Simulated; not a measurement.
# VNi2Al, r2SCAN with spin-orbit coupling: a self-consistent calculation at fixed positions

Program: an electronic-structure code (development build), plane waves with its own PAW datasets. The cell is a known structure type with other elements put in, at an estimated volume. It was generated, and needn't be a real material.

## Input

Lengths are in Å, energies in eV and positions fractional. Keys for the starting density, mixing and convergence are left out.

```yaml
crystal:
  lattice:
    - [0.0, 2.805562, 2.805562]
    - [2.805562, 0.0, 2.805562]
    - [2.805562, 2.805562, 0.0]
  atoms:
    - { symbol: V, position: [0.5, 0.5, 0.5] }
    - { symbol: Ni, position: [0.25, 0.25, 0.25] }
    - { symbol: Ni, position: [0.75, 0.75, 0.75] }
    - { symbol: Al, position: [0.0, 0.0, 0.0] }
kpoints:
  mp_grid: { grid: [6, 6, 6], shift: [0.0, 0.0, 0.0] }
magnetization:
  noncollinear: true
  spin_orbit: true
scf:
  occupations: { method: fermi_dirac, width: 0.0369 }
hamiltonian:
  pseudopotentials: { kind: paw_fr }
  xc: r2scan
basis:
  ecutwfc: 500
```

## Result

- Free energy: -15145.4156 eV per cell, -3786.3539 eV per atom (its zero depends on the PAW datasets)
- Energy extrapolated to zero smearing: -15145.4071 eV per cell
- Valence electrons: 52
- k-points at the start of the run: 16
- Spin: spinor wavefunctions, with every site's spin moment under 0.01 μB

Electrons near each atom are the smooth valence density's integral over a sphere (radii in Å: V 1.40, Ni 1.38, Al 1.40). The spheres may overlap, only waves up to 11 Å⁻¹ are summed, and the values aren't ionic charges.

| Atom | Electrons |
|---|---|
| V 1 | 12.66 |
| Ni 2 | 18.24 |
| Ni 3 | 18.24 |
| Al 4 | 2.87 |

Long-wave Fourier components of the smooth valence density, as its integral over the cell times exp(-iG·r), in electrons:

| h k l | d, Å | Re | Im |
|---|---|---|---|
| 0 0 1 | 3.240 | -8.05 | 0.00 |
| 0 1 0 | 3.240 | -8.05 | 0.00 |
| 1 0 0 | 3.240 | -8.05 | 0.00 |
| 1 1 1 | 3.240 | -8.05 | 0.00 |
| 0 1 1 | 2.806 | -18.1 | 0.00 |
| 1 0 1 | 2.806 | -18.1 | 0.00 |
| 1 1 0 | 2.806 | -18.1 | 0.00 |
| 0 1 -1 | 1.984 | 26.2 | 0.00 |
| 1 0 -1 | 1.984 | 26.2 | 0.00 |
| 1 1 2 | 1.984 | 26.2 | 0.00 |
| 1 2 1 | 1.984 | 26.2 | 0.00 |
| 1 -1 0 | 1.984 | 26.2 | 0.00 |
| 2 1 1 | 1.984 | 26.2 | 0.00 |
| 1 1 -1 | 1.692 | -4.70 | 0.00 |

This state isn't known to be the ground state.
